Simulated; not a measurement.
# Co2I4, PBE with spin-orbit coupling: a self-consistent calculation at fixed positions

Program: an electronic-structure code (development build), plane waves with its own PAW datasets. The cell is a known structure type with other elements put in, at an estimated volume. It was generated, and needn't be a real material.

## Input

Lengths are in Å, energies in eV and positions fractional. Keys for the starting density, mixing and convergence are left out.

```yaml
crystal:
  lattice:
    - [2.15697, 3.735978, 0.0]
    - [-2.15697, 3.735978, 0.0]
    - [0.0, 0.0, 13.404026]
  atoms:
    - { symbol: Co, position: [0.0, 0.0, 0.0], spin: 3, spin_axis: [0.0, 0.0, 1.0] }
    - { symbol: Co, position: [0.0, 0.0, 0.5], spin: -3, spin_axis: [0.0, 0.0, 1.0] }
    - { symbol: I, position: [0.33333, 0.33334, 0.125] }
    - { symbol: I, position: [0.33333, 0.33334, 0.625] }
    - { symbol: I, position: [0.66667, 0.66666, 0.375] }
    - { symbol: I, position: [0.66667, 0.66666, 0.875] }
kpoints:
  mp_grid: { grid: [5, 5, 2], shift: [0.0, 0.0, 0.5] }
magnetization:
  noncollinear: true
  spin_orbit: true
scf:
  occupations: { method: fermi_dirac }
hamiltonian:
  pseudopotentials: { kind: paw_fr }
  xc: pbe
basis:
  ecutwfc: 420
```

## Result

- Free energy: -40315.8170 eV per cell, -6719.3028 eV per atom (its zero depends on the PAW datasets)
- Energy extrapolated to zero smearing: -40315.7531 eV per cell
- Valence electrons: 102
- k-points at the start of the run: 7
- Spin: spinor wavefunctions
- Total spin moment of the cell: about (0.0, 0.0, 0.0) μB

Electrons near each atom are the smooth valence density's integral over a sphere (radii in Å: Co 1.39, I 1.40). The spheres may overlap, only waves up to 11 Å⁻¹ are summed, and the values aren't ionic charges. The spin moments are the program's own, under a smooth weight round each atom that overlaps its neighbours', so an atom can show some of a neighbour's spin and they needn't add up to the total.

| Atom | Electrons | Spin moment (x, y, z), μB |
|---|---|---|
| Co 1 | 15.75 | 0.00, 0.00, 2.29 |
| Co 2 | 15.75 | 0.00, 0.00, -2.29 |
| I 3 | 15.03 | 0.00, 0.00, 0.11 |
| I 4 | 15.03 | 0.00, 0.00, -0.11 |
| I 5 | 15.03 | 0.00, 0.00, -0.11 |
| I 6 | 15.03 | 0.00, 0.00, 0.11 |

Long-wave Fourier components of the smooth valence density, as its integral over the cell times exp(-iG·r), in electrons:

| h k l | d, Å | Re | Im |
|---|---|---|---|
| 0 0 2 | 6.702 | 31.5 | 0.00 |
| 0 1 0 | 3.736 | 3.50 | 0.00 |
| 1 0 0 | 3.736 | 3.50 | 0.00 |
| 1 1 0 | 3.736 | 3.50 | 0.00 |
| 0 0 4 | 3.351 | -17.9 | 0.00 |
| 0 1 2 | 3.263 | -11.6 | 0.00 |
| 0 1 -2 | 3.263 | 63.3 | 0.00 |
| 1 0 2 | 3.263 | -11.6 | 0.00 |
| 1 0 -2 | 3.263 | 63.3 | 0.00 |
| 1 1 2 | 3.263 | 63.3 | 0.00 |
| 1 1 -2 | 3.263 | -11.6 | 0.00 |
| 0 1 4 | 2.495 | 39.3 | 0.00 |
| 0 1 -4 | 2.495 | 39.4 | 0.00 |
| 1 0 4 | 2.495 | 39.3 | 0.00 |

This state isn't known to be the ground state.
